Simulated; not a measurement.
# Sn2S2Ni3, PBE: a self-consistent calculation at fixed positions

Program: an electronic-structure code (development build), plane waves with its own PAW datasets. The cell matches entry 1524229 of the Crystallography Open Database, at 1.027 times its volume per atom.

## Input

Lengths are in Å, energies in eV and positions fractional. Keys for the starting density, mixing and convergence are left out.

```yaml
crystal:
  lattice:
    - [5.45282202, 0.0, 0.0]
    - [2.67017752, 4.75430785, 0.0]
    - [2.67017752, 1.56282278, 4.49010228]
  atoms:
    - { symbol: Sn, position: [0.5, 0.5, 0.5] }
    - { symbol: S, position: [0.215, 0.215, 0.215] }
    - { symbol: S, position: [0.785, 0.785, 0.785] }
    - { symbol: Sn, position: [0.0, 0.0, 0.0] }
    - { symbol: Ni, position: [0.0, 0.5, 0.5] }
    - { symbol: Ni, position: [0.5, 0.0, 0.5] }
    - { symbol: Ni, position: [0.5, 0.5, 0.0] }
kpoints:
  mp_grid: { grid: [4, 4, 4], shift: [0.0, 0.0, 0.0] }
magnetization:
  spin_polarized: false
scf:
  occupations: { method: fermi_dirac }
  lower_state_search: "off"
hamiltonian:
  pseudopotentials: { kind: paw }
  xc: pbe
basis:
  ecutwfc: 420
```

## Result

- Free energy: -31374.3354 eV per cell, -4482.0479 eV per atom (its zero depends on the PAW datasets)
- Energy extrapolated to zero smearing: -31374.2626 eV per cell
- Valence electrons: 94
- k-points at the start of the run: 13
- Spin: not polarised

Electrons near each atom are the smooth valence density's integral over a sphere (radii in Å: Sn 1.40, S 1.32, Ni 1.38). The spheres may overlap, only waves up to 11 Å⁻¹ are summed, and the values aren't ionic charges.

| Atom | Electrons |
|---|---|
| Sn 1 | 12.18 |
| S 2 | 5.44 |
| S 3 | 5.44 |
| Sn 4 | 12.20 |
| Ni 5 | 17.90 |
| Ni 6 | 17.90 |
| Ni 7 | 17.90 |

Long-wave Fourier components of the smooth valence density, as its integral over the cell times exp(-iG·r), in electrons:

| h k l | d, Å | Re | Im |
|---|---|---|---|
| 0 0 1 | 4.490 | -13.9 | 0.00 |
| 1 0 0 | 4.490 | -13.9 | 0.00 |
| 0 1 0 | 4.490 | -13.9 | 0.00 |
| 1 1 1 | 4.429 | 42.0 | 0.00 |
| 1 0 1 | 3.875 | -2.10 | 0.00 |
| 1 1 0 | 3.875 | -2.10 | 0.00 |
| 0 1 1 | 3.875 | -2.10 | 0.00 |
| 0 1 -1 | 2.754 | 6.33 | 0.00 |
| 1 0 -1 | 2.754 | 6.33 | 0.00 |
| 1 -1 0 | 2.754 | 6.33 | 0.00 |
| 1 1 2 | 2.726 | 4.64 | 0.00 |
| 2 1 1 | 2.726 | 4.64 | 0.00 |
| 1 2 1 | 2.726 | 4.64 | 0.00 |
| 1 1 -1 | 2.348 | 36.0 | 0.00 |

This state isn't known to be the ground state.
